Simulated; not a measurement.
# As2Mg2Na2, r2SCAN: a self-consistent calculation at fixed positions

Program: an electronic-structure code (development build), plane waves with its own PAW datasets. The cell is strained, with displaced atoms. It was generated, and needn't be a real material.

## Input

Lengths are in Å, energies in eV and positions fractional. Keys for the starting density, mixing and convergence are left out.

```yaml
crystal:
  lattice:
    - [4.293207, 0.015821, -0.044216]
    - [0.015821, 4.371953, -0.006081]
    - [-0.071374, -0.009816, 7.000403]
  atoms:
    - { symbol: As, position: [0.254745, 0.244511, 0.213545] }
    - { symbol: As, position: [0.744055, 0.757024, 0.788531] }
    - { symbol: Mg, position: [0.75597, 0.24228, 0.0065] }
    - { symbol: Mg, position: [0.233812, 0.754108, 0.997129] }
    - { symbol: Na, position: [0.251973, 0.242758, 0.627439] }
    - { symbol: Na, position: [0.752556, 0.750465, 0.36384] }
kpoints:
  mp_grid: { grid: [4, 4, 3], shift: [0.0, 0.0, 0.0] }
magnetization:
  spin_polarized: false
scf:
  occupations: { method: fermi_dirac }
  lower_state_search: "off"
hamiltonian:
  pseudopotentials: { kind: paw }
  xc: r2scan
basis:
  ecutwfc: 500
```

## Result

- Free energy: -16563.8023 eV per cell, -2760.6337 eV per atom (its zero depends on the PAW datasets)
- Energy extrapolated to zero smearing: -16563.8023 eV per cell
- Valence electrons: 68
- k-points at the start of the run: 26
- Spin: not polarised

Electrons near each atom are the smooth valence density's integral over a sphere (radii in Å: As 1.40, Mg 1.40, Na 1.40). The spheres may overlap, only waves up to 11 Å⁻¹ are summed, and the values aren't ionic charges.

| Atom | Electrons |
|---|---|
| As 1 | 14.27 |
| As 2 | 14.25 |
| Mg 3 | 9.12 |
| Mg 4 | 9.12 |
| Na 5 | 8.23 |
| Na 6 | 8.23 |

Long-wave Fourier components of the smooth valence density, as the integral over the cell of the density times exp(-iG·r), in electrons:

| h k l | d, Å | Re | Im |
|---|---|---|---|
| 0 0 1 | 6.999 | 13.6 | -0.55 |
| 0 1 0 | 4.372 | 1.96 | 0.01 |
| 1 0 0 | 4.292 | 0.33 | 0.03 |
| 0 1 -1 | 3.712 | 12.9 | 0.13 |
| 0 1 1 | 3.704 | -11.8 | 0.76 |
| 1 0 -1 | 3.693 | 12.3 | 0.70 |
| 1 0 1 | 3.626 | -10.4 | 0.24 |
| 0 0 2 | 3.500 | -6.04 | -0.15 |
| 1 1 0 | 3.074 | -19.7 | 0.55 |
| 1 -1 0 | 3.052 | 19.6 | -0.60 |
| 1 1 -1 | 2.832 | 17.9 | 0.56 |
| 1 -1 -1 | 2.811 | -16.8 | 0.22 |
| 1 1 1 | 2.798 | 18.0 | 0.79 |
| 1 -1 1 | 2.785 | -18.9 | -0.06 |

This state isn't known to be the ground state.
